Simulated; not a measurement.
# Co3Ho, PBE +U: a self-consistent calculation at fixed positions

Program: an electronic-structure code (development build), plane waves with its own PAW datasets. The cell is a known structure type with other elements put in, at an estimated volume. It was generated, and needn't be a real material.

## Input

Lengths are in Å, energies in eV and positions fractional. Keys for the starting density, mixing and convergence are left out.

```yaml
crystal:
  lattice:
    - [3.83863523, 0.0, 0.0]
    - [0.0, 3.83863523, 0.0]
    - [0.0, 0.0, 3.83863523]
  atoms:
    - { symbol: Co, position: [0.0, 0.5, 0.5], spin: 3.0 }
    - { symbol: Co, position: [0.5, 0.0, 0.5], spin: -3.0 }
    - { symbol: Co, position: [0.5, 0.5, 0.0], spin: 3.0 }
    - { symbol: Ho, position: [0.0, 0.0, 0.0], spin: -4.0 }
kpoints:
  mp_grid: { grid: [5, 5, 5], shift: [0.0, 0.0, 0.0] }
magnetization:
  spin_polarized: true
scf:
  occupations: { method: fermi_dirac, width: 0.088 }
hamiltonian:
  pseudopotentials: { kind: paw }
  xc: pbe
  hubbard:
    projectors: all-electron-ortho-atomic
    sites: [{ species: Co, l: d, u_eff: 2.22 }]
basis:
  ecutwfc: 420
```

## Result

- Free energy: -26692.8338 eV per cell, -6673.2085 eV per atom (its zero depends on the PAW datasets)
- Energy extrapolated to zero smearing: -26692.7837 eV per cell
- Valence electrons: 72
- k-points at the start of the run: 63 (the crystal's symmetry wasn't imposed)
- Spin: collinear
- Total spin moment of the cell: about -7.5 μB

Electrons near each atom are the smooth valence density's integral over a sphere (radii in Å: Co 1.39, Ho 1.40). The spheres may overlap, only waves up to 11 Å⁻¹ are summed, and the values aren't ionic charges. The spin moments are the program's own, from other spheres that don't overlap.

| Atom | Electrons | Spin moment, μB |
|---|---|---|
| Co 1 | 16.72 | -1.41 |
| Co 2 | 16.72 | -1.41 |
| Co 3 | 16.72 | -1.41 |
| Ho 4 | 19.33 | -3.61 |

Long-wave Fourier components of the smooth valence density, as its integral over the cell times exp(-iG·r), in electrons:

| h k l | d, Å | Re | Im |
|---|---|---|---|
| 0 0 1 | 3.839 | 1.65 | 0.00 |
| 0 1 0 | 3.839 | 1.65 | 0.00 |
| 1 0 0 | 3.839 | 1.65 | 0.00 |
| 0 1 1 | 2.714 | 0.58 | 0.00 |
| 0 1 -1 | 2.714 | 0.58 | 0.00 |
| 1 0 1 | 2.714 | 0.58 | 0.00 |
| 1 0 -1 | 2.714 | 0.58 | 0.00 |
| 1 1 0 | 2.714 | 0.58 | 0.00 |
| 1 -1 0 | 2.714 | 0.58 | 0.00 |
| 1 1 1 | 2.216 | 41.6 | 0.00 |
| 1 1 -1 | 2.216 | 41.6 | 0.00 |
| 1 -1 1 | 2.216 | 41.6 | 0.00 |
| 1 -1 -1 | 2.216 | 41.6 | 0.00 |
| 0 0 2 | 1.919 | 36.4 | 0.00 |

This state isn't known to be the ground state. An open f shell has many self-consistent states, and a run often ends in a higher one.
